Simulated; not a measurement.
# Ga4CaBaO8, r2SCAN: a self-consistent calculation at fixed positions

Program: an electronic-structure code (development build), plane waves with its own PAW datasets. The cell is a slab in vacuum. It was generated, and needn't be a real material.

## Input

Lengths are in Å, energies in eV and positions fractional. Keys for the starting density, mixing and convergence are left out.

```yaml
crystal:
  lattice:
    - [5.157059, 0.0, 0.0]
    - [0.221335, 9.014653, 0.0]
    - [0.0, 0.0, 19.62056511]
  atoms:
    - { symbol: Ga, position: [0.578982, 0.924934, 0.48616024] }
    - { symbol: Ga, position: [0.061785, 0.774743, 0.44792773] }
    - { symbol: Ga, position: [0.02333, 0.45684, 0.44305757] }
    - { symbol: Ga, position: [0.553576, 0.255627, 0.48374757] }
    - { symbol: Ca, position: [0.061294, 0.098196, 0.56678108] }
    - { symbol: Ba, position: [0.645139, 0.598408, 0.56601036] }
    - { symbol: O, position: [0.220949, 0.911301, 0.48919975] }
    - { symbol: O, position: [0.748392, 0.790955, 0.45221949] }
    - { symbol: O, position: [0.653772, 0.400153, 0.44246182] }
    - { symbol: O, position: [0.201236, 0.261442, 0.47953751] }
    - { symbol: O, position: [0.690711, 0.274876, 0.55778907] }
    - { symbol: O, position: [0.67745, 0.943245, 0.55857714] }
    - { symbol: O, position: [0.696742, 0.116517, 0.43321892] }
    - { symbol: O, position: [0.235573, 0.611571, 0.48848108] }
kpoints:
  mp_grid: { grid: [4, 2, 1], shift: [0.0, 0.5, 0.0] }
magnetization:
  spin_polarized: false
scf:
  occupations: { method: fermi_dirac }
  lower_state_search: "off"
hamiltonian:
  pseudopotentials: { kind: paw }
  xc: r2scan
efield:
  axis: 3
  dipole_correction: true
basis:
  ecutwfc: 500
```

## Result

- Free energy: -27492.8483 eV per cell, -1963.7749 eV per atom (its zero depends on the PAW datasets)
- Energy extrapolated to zero smearing: -27492.7855 eV per cell
- Valence electrons: 120
- k-points at the start of the run: 4
- Spin: not polarised

Electrons near each atom are the smooth valence density's integral over a sphere (radii in Å: Ga 1.40, Ca 1.40, Ba 1.40, O 0.95). The spheres may overlap, only waves up to 11 Å⁻¹ are summed, and the values aren't ionic charges.

| Atom | Electrons |
|---|---|
| Ga 1 | 15.02 |
| Ga 2 | 13.89 |
| Ga 3 | 11.95 |
| Ga 4 | 15.14 |
| Ca 5 | 8.34 |
| Ba 6 | 7.29 |
| O 7 | 5.84 |
| O 8 | 6.05 |
| O 9 | 5.78 |
| O 10 | 5.66 |
| O 11 | 5.79 |
| O 12 | 5.93 |
| O 13 | 5.65 |
| O 14 | 5.65 |

Long-wave Fourier components of the smooth valence density, as the integral over the cell of the density times exp(-iG·r), in electrons:

| h k l | d, Å | Re | Im |
|---|---|---|---|
| 0 0 1 | 19.621 | -113 | -7.02 |
| 0 0 2 | 9.810 | 95.3 | 14.0 |
| 0 1 0 | 9.015 | 7.18 | -3.08 |
| 0 1 1 | 8.191 | -5.24 | 6.77 |
| 0 1 -1 | 8.191 | -9.18 | -1.22 |
| 0 1 2 | 6.638 | 3.48 | -9.28 |
| 0 1 -2 | 6.638 | 11.1 | 5.40 |
| 0 0 3 | 6.540 | -69.8 | -20.5 |
| 0 1 3 | 5.294 | -1.96 | 10.3 |
| 0 1 -3 | 5.294 | -12.6 | -8.68 |
| 1 0 0 | 5.155 | -2.67 | 15.4 |
| 1 0 1 | 4.986 | 1.56 | -17.4 |
| 1 0 -1 | 4.986 | 4.96 | -9.64 |
| 0 0 4 | 4.905 | 42.1 | 26.0 |

This state isn't known to be the ground state.
